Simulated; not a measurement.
# Cs2Mn2O6, r2SCAN: a self-consistent calculation at fixed positions

Program: an electronic-structure code (development build), plane waves with its own PAW datasets. The cell is a known structure type with other elements put in, at an estimated volume. It was generated, and needn't be a real material.

## Input

Lengths are in Å, energies in eV and positions fractional. Keys for the starting density, mixing and convergence are left out.

```yaml
crystal:
  lattice:
    - [4.12931264, 0.0, 0.0]
    - [0.01044626, 4.12930271, 0.0]
    - [0.02089252, 0.02085079, 8.2585637]
  atoms:
    - { symbol: Cs, position: [0.0, 0.0, 0.0] }
    - { symbol: Cs, position: [0.0, 0.0, 0.5] }
    - { symbol: Mn, position: [0.487, 0.487, 0.2435] }
    - { symbol: Mn, position: [0.487, 0.487, 0.7435] }
    - { symbol: O, position: [0.5092, 0.5092, 0.00945] }
    - { symbol: O, position: [0.5092, 0.5092, 0.50945] }
    - { symbol: O, position: [0.0189, 0.5092, 0.2546] }
    - { symbol: O, position: [0.0189, 0.5092, 0.7546] }
    - { symbol: O, position: [0.5092, 0.0189, 0.2546] }
    - { symbol: O, position: [0.5092, 0.0189, 0.7546] }
kpoints:
  mp_grid: { grid: [4, 4, 2], shift: [0.0, 0.0, 0.5] }
magnetization:
  spin_polarized: true
scf:
  occupations: { method: fermi_dirac, width: 0.052 }
hamiltonian:
  pseudopotentials: { kind: paw }
  xc: r2scan
basis:
  ecutwfc: 500
```

## Result

- Free energy: -22587.5449 eV per cell, -2258.7545 eV per atom (its zero depends on the PAW datasets)
- Energy extrapolated to zero smearing: -22587.5055 eV per cell
- Valence electrons: 84
- k-points at the start of the run: 10
- Spin: collinear
- Total spin moment of the cell: about 4.0 μB

Electrons near each atom are the smooth valence density's integral over a sphere (radii in Å: Cs 1.40, Mn 1.40, O 0.95). The spheres may overlap, only waves up to 11 Å⁻¹ are summed, and the values aren't ionic charges. The spin moments are the program's own, from other spheres that don't overlap.

| Atom | Electrons | Spin moment, μB |
|---|---|---|
| Cs 1 | 6.75 | -0.10 |
| Cs 2 | 6.75 | -0.10 |
| Mn 3 | 14.59 | 2.94 |
| Mn 4 | 14.59 | 2.94 |
| O 5 | 5.54 | -0.38 |
| O 6 | 5.54 | -0.38 |
| O 7 | 5.54 | -0.39 |
| O 8 | 5.54 | -0.39 |
| O 9 | 5.54 | -0.39 |
| O 10 | 5.54 | -0.39 |

Long-wave Fourier components of the smooth valence density, as its integral over the cell times exp(-iG·r), in electrons:

| h k l | d, Å | Re | Im |
|---|---|---|---|
| 0 1 0 | 4.129 | -24.0 | -2.01 |
| 1 0 0 | 4.129 | -24.0 | -2.01 |
| 0 0 2 | 4.129 | -24.0 | -2.01 |
| 1 1 0 | 2.924 | 16.7 | 5.43 |
| 0 1 2 | 2.924 | 16.8 | 5.43 |
| 1 0 2 | 2.924 | 16.8 | 5.43 |
| 1 -1 0 | 2.916 | 16.7 | 0.00 |
| 0 1 -2 | 2.916 | 16.8 | 0.00 |
| 1 0 -2 | 2.916 | 16.8 | 0.00 |
| 1 1 2 | 2.390 | 7.70 | -9.55 |
| 1 -1 2 | 2.382 | 7.73 | -3.20 |
| 1 -1 -2 | 2.382 | 7.73 | 3.20 |
| 1 1 -2 | 2.382 | 7.70 | -3.20 |
| 0 2 0 | 2.065 | 35.1 | -0.42 |

This state isn't known to be the ground state.
